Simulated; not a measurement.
# Fe2Pd2Ge2, RPBE with spin-orbit coupling: a self-consistent calculation at fixed positions

Program: an electronic-structure code (development build), plane waves with its own PAW datasets. The cell is a known structure type with other elements put in, at an estimated volume. It was generated, and needn't be a real material.

## Input

Lengths are in Å, energies in eV and positions fractional. Keys for the starting density, mixing and convergence are left out.

```yaml
crystal:
  lattice:
    - [0.0, 3.669636, 0.0]
    - [4.985121, -1.834818, 0.0]
    - [-1.135698, 1.834818, -5.002182]
  atoms:
    - { symbol: Fe, position: [0.19929, 0.80653, 0.40795] }
    - { symbol: Fe, position: [0.80071, 0.19347, 0.59205] }
    - { symbol: Pd, position: [0.4405, 0.65864, 0.77764] }
    - { symbol: Pd, position: [0.5595, 0.34136, 0.22236] }
    - { symbol: Ge, position: [0.15497, 0.11527, 0.80533] }
    - { symbol: Ge, position: [0.84503, 0.88473, 0.19467] }
kpoints:
  mp_grid: { grid: [5, 4, 4], shift: [0.5, 0.5, 0.5] }
magnetization:
  noncollinear: true
  spin_orbit: true
scf:
  occupations: { method: fermi_dirac }
hamiltonian:
  pseudopotentials: { kind: paw_fr }
  xc: rpbe
basis:
  ecutwfc: 420
```

## Result

- Free energy: -31536.2315 eV per cell, -5256.0386 eV per atom (its zero depends on the PAW datasets)
- Energy extrapolated to zero smearing: -31536.1011 eV per cell
- Valence electrons: 96
- k-points at the start of the run: 40
- Spin: spinor wavefunctions, with every site's spin moment under 0.01 μB

Electrons near each atom are the smooth valence density's integral over a sphere (radii in Å: Fe 1.40, Pd 1.40, Ge 1.40). The spheres may overlap, only waves up to 11 Å⁻¹ are summed, and the values aren't ionic charges.

| Atom | Electrons |
|---|---|
| Fe 1 | 16.02 |
| Fe 2 | 16.02 |
| Pd 3 | 17.09 |
| Pd 4 | 17.09 |
| Ge 5 | 13.53 |
| Ge 6 | 13.53 |

Long-wave Fourier components of the smooth valence density, as its integral over the cell times exp(-iG·r), in electrons:

| h k l | d, Å | Re | Im |
|---|---|---|---|
| 0 0 1 | 5.002 | -10.1 | 0.00 |
| 0 1 0 | 4.861 | 11.1 | 0.00 |
| 0 1 -1 | 3.951 | -8.88 | 0.00 |
| 1 0 0 | 3.328 | -4.38 | 0.00 |
| 1 -1 1 | 3.328 | -4.38 | 0.00 |
| 1 0 1 | 3.172 | 5.65 | 0.00 |
| 1 -1 0 | 3.172 | 5.65 | 0.00 |
| 0 1 1 | 3.155 | 0.25 | 0.00 |
| 0 0 2 | 2.501 | -23.6 | 0.00 |
| 1 0 -1 | 2.491 | -15.1 | 0.00 |
| 1 -1 2 | 2.491 | -15.1 | 0.00 |
| 0 1 -2 | 2.456 | 18.3 | 0.00 |
| 1 1 0 | 2.456 | 33.6 | 0.00 |
| 1 -2 1 | 2.456 | 33.6 | 0.00 |

A later search on this cell and these settings reached a state 85 meV per atom lower, so the state above isn't the ground state.
